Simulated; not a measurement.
# SnAsH5, a composed functional: a self-consistent calculation at fixed positions

Program: an electronic-structure code (development build), plane waves with its own PAW datasets. The system is an isolated atom, molecule or cluster in a periodic box.

## Input

Lengths are in Å, energies in eV and positions fractional. Keys for the starting density, mixing and convergence are left out.

```yaml
crystal:
  lattice:
    - [12.410349, 0.0, 0.0]
    - [0.0, 10.238059, 0.0]
    - [0.0, 0.0, 11.162906]
  atoms:
    - { symbol: Sn, position: [0.554610065, 0.498531065, 0.431225145], spin: 0.5 }
    - { symbol: As, position: [0.415343567, 0.523055318, 0.601532677], spin: 0.5 }
    - { symbol: H, position: [0.523079724, 0.366325375, 0.343179141] }
    - { symbol: H, position: [0.559869606, 0.633674625, 0.345382174] }
    - { symbol: H, position: [0.679021692, 0.470149118, 0.49280319] }
    - { symbol: H, position: [0.435747448, 0.392653838, 0.656820859] }
    - { symbol: H, position: [0.320978308, 0.477895828, 0.533062859] }
kpoints:
  mp_grid: { grid: [1, 1, 1], shift: [0.0, 0.0, 0.0] }
magnetization:
  spin_polarized: true
scf:
  occupations: { method: fermi_dirac, width: 0.0374 }
hamiltonian:
  pseudopotentials: { kind: paw }
  xc: { exchange: r2scan, correlation: pbe }
basis:
  ecutwfc: 500
total_charge: 1
```

## Result

- Free energy: -10974.3030 eV per cell, -1567.7576 eV per atom (its zero depends on the PAW datasets)
- Energy extrapolated to zero smearing: -10974.3030 eV per cell
- Valence electrons: 33
- k-points at the start of the run: 1
- Spin: collinear
- Total spin moment of the cell: about 1.0 μB

Electrons near each atom are the smooth valence density's integral over a sphere (radii in Å: Sn 1.40, As 1.40, H 0.66). The spheres may overlap, only waves up to 11 Å⁻¹ are summed, and the values aren't ionic charges. The spin moments are the program's own, from other spheres that don't overlap.

| Atom | Electrons | Spin moment, μB |
|---|---|---|
| Sn 1 | 12.47 | 0.01 |
| As 2 | 14.25 | 0.05 |
| H 3 | 0.63 | 0.07 |
| H 4 | 0.66 | -0.01 |
| H 5 | 0.65 | 0.01 |
| H 6 | 0.70 | 0.00 |
| H 7 | 0.71 | 0.00 |

Long-wave Fourier components of the smooth valence density, as its integral over the cell times exp(-iG·r), in electrons:

| h k l | d, Å | Re | Im |
|---|---|---|---|
| 1 0 0 | 12.410 | -28.1 | -2.58 |
| 0 0 1 | 11.163 | -26.6 | 2.25 |
| 0 1 0 | 10.238 | -30.6 | 1.04 |
| 1 0 1 | 8.300 | 29.3 | 0.27 |
| 1 0 -1 | 8.300 | 15.8 | 2.95 |
| 1 1 0 | 7.897 | 26.7 | 1.64 |
| 1 -1 0 | 7.897 | 25.4 | 3.50 |
| 0 1 1 | 7.545 | 24.2 | -3.41 |
| 0 1 -1 | 7.545 | 25.6 | 1.64 |
| 1 1 1 | 6.447 | -27.4 | 1.33 |
| 1 1 -1 | 6.447 | -16.1 | -2.89 |
| 1 -1 1 | 6.447 | -27.4 | -1.27 |
| 1 -1 -1 | 6.447 | -13.6 | -3.60 |
| 2 0 0 | 6.205 | 16.7 | 3.73 |

This state isn't known to be the ground state.
